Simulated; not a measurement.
# F3Mo, LDA with spin-orbit coupling: a self-consistent calculation at fixed positions

Program: an electronic-structure code (development build), plane waves with its own PAW datasets. The cell is strained, with displaced atoms. It was generated, and needn't be a real material.

## Input

Lengths are in Å, energies in eV and positions fractional. Keys for the starting density, mixing and convergence are left out.

```yaml
crystal:
  lattice:
    - [4.01806, -0.038585, 0.059617]
    - [-0.038585, 3.936271, 0.043701]
    - [0.059617, 0.043701, 3.938451]
  atoms:
    - { symbol: F, position: [0.536199, 0.999606, 0.988156] }
    - { symbol: F, position: [0.99664, 0.554892, 0.959772] }
    - { symbol: F, position: [0.969839, 0.969761, 0.505115] }
    - { symbol: Mo, position: [0.999227, 0.041688, 0.966084], spin: 2, spin_axis: [-0.12364, 0.78476, 0.60734] }
kpoints:
  mp_grid: { grid: [5, 5, 5], shift: [0.0, 0.5, 0.0] }
magnetization:
  noncollinear: true
  spin_orbit: true
scf:
  occupations: { method: fermi_dirac }
hamiltonian:
  pseudopotentials: { kind: paw_fr }
  xc: lda
basis:
  ecutwfc: 420
```

## Result

- Free energy: -7224.3319 eV per cell, -1806.0830 eV per atom (its zero depends on the PAW datasets)
- Energy extrapolated to zero smearing: -7224.2903 eV per cell
- Valence electrons: 35
- k-points at the start of the run: 125
- Spin: spinor wavefunctions
- Total spin moment of the cell: about (0.4, 2.1, -0.7) μB

Electrons near each atom are the smooth valence density's integral over a sphere (radii in Å: F 0.96, Mo 1.40). The spheres may overlap, only waves up to 11 Å⁻¹ are summed, and the values aren't ionic charges. The spin moments are the program's own, under a smooth weight round each atom that overlaps its neighbours', so an atom can show some of a neighbour's spin and they needn't add up to the total.

| Atom | Electrons | Spin moment (x, y, z), μB |
|---|---|---|
| F 1 | 6.77 | 0.05, 0.27, -0.10 |
| F 2 | 6.78 | 0.06, 0.29, -0.10 |
| F 3 | 6.79 | 0.06, 0.30, -0.10 |
| Mo 4 | 13.37 | 0.27, 1.40, -0.49 |

Long-wave Fourier components of the smooth valence density, as the integral over the cell of the density times exp(-iG·r), in electrons:

| h k l | d, Å | Re | Im |
|---|---|---|---|
| 1 0 0 | 4.016 | 15.7 | 2.71 |
| 0 0 1 | 3.936 | 15.1 | 4.17 |
| 0 1 0 | 3.935 | 15.5 | 0.78 |
| 1 0 1 | 2.855 | 1.75 | 3.01 |
| 1 -1 0 | 2.839 | 2.18 | 1.24 |
| 0 1 1 | 2.815 | 1.99 | -0.29 |
| 1 1 0 | 2.783 | 1.68 | 2.96 |
| 1 0 -1 | 2.770 | 1.92 | -2.26 |
| 0 1 -1 | 2.752 | 2.03 | -1.81 |
| 1 1 1 | 2.313 | -7.67 | -0.76 |
| 1 -1 1 | 2.308 | -7.76 | 0.84 |
| 1 -1 -1 | 2.297 | -7.74 | 1.00 |
| 1 1 -1 | 2.234 | -7.19 | -0.48 |
| 2 0 0 | 2.008 | 15.7 | -0.11 |

This state isn't known to be the ground state.
